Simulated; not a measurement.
# Ge2S2Zr2, PBE: a self-consistent calculation at fixed positions

Program: an electronic-structure code (development build), plane waves with its own PAW datasets. The cell is a known structure type with other elements put in, at an estimated volume. It was generated, and needn't be a real material.

## Input

Lengths are in Å, energies in eV and positions fractional. Keys for the starting density, mixing and convergence are left out.

```yaml
crystal:
  lattice:
    - [3.684042, 0.0, 0.0]
    - [0.0, 3.684042, 0.0]
    - [0.0, 0.0, 8.028297]
  atoms:
    - { symbol: Ge, position: [0.0, 0.5, 0.632] }
    - { symbol: Ge, position: [0.5, 0.0, 0.368] }
    - { symbol: S, position: [0.0, 0.0, 0.0] }
    - { symbol: S, position: [0.5, 0.5, 0.0] }
    - { symbol: Zr, position: [0.0, 0.5, 0.2888] }
    - { symbol: Zr, position: [0.5, 0.0, 0.7112] }
kpoints:
  mp_grid: { grid: [5, 5, 3], shift: [0.5, 0.5, 0.5] }
magnetization:
  spin_polarized: false
scf:
  occupations: { method: fermi_dirac }
  lower_state_search: "off"
hamiltonian:
  pseudopotentials: { kind: paw }
  xc: pbe
basis:
  ecutwfc: 420
```

## Result

- Free energy: -18763.6775 eV per cell, -3127.2796 eV per atom (its zero depends on the PAW datasets)
- Energy extrapolated to zero smearing: -18763.6077 eV per cell
- Valence electrons: 64
- k-points at the start of the run: 12
- Spin: not polarised

Electrons near each atom are the smooth valence density's integral over a sphere (radii in Å: Ge 1.40, S 1.32, Zr 1.40). The spheres may overlap, only waves up to 11 Å⁻¹ are summed, and the values aren't ionic charges.

| Atom | Electrons |
|---|---|
| Ge 1 | 13.20 |
| Ge 2 | 13.20 |
| S 3 | 5.22 |
| S 4 | 5.22 |
| Zr 5 | 10.08 |
| Zr 6 | 10.08 |

Long-wave Fourier components of the smooth valence density, as its integral over the cell times exp(-iG·r), in electrons:

| h k l | d, Å | Re | Im |
|---|---|---|---|
| 0 0 1 | 8.028 | -12.3 | 0.00 |
| 0 0 2 | 4.014 | -8.32 | 0.00 |
| 0 1 1 | 3.348 | 0.00 | -2.38 |
| 0 1 -1 | 3.348 | 0.00 | 2.38 |
| 1 0 1 | 3.348 | 0.00 | 2.38 |
| 1 0 -1 | 3.348 | 0.00 | -2.38 |
| 0 1 2 | 2.714 | 0.00 | 13.3 |
| 0 1 -2 | 2.714 | 0.00 | -13.3 |
| 1 0 2 | 2.714 | 0.00 | -13.3 |
| 1 0 -2 | 2.714 | 0.00 | 13.3 |
| 0 0 3 | 2.676 | 25.5 | 0.00 |
| 1 1 0 | 2.605 | -23.5 | 0.00 |
| 1 -1 0 | 2.605 | -23.5 | 0.00 |
| 1 1 1 | 2.478 | 17.1 | 0.00 |

This state isn't known to be the ground state.
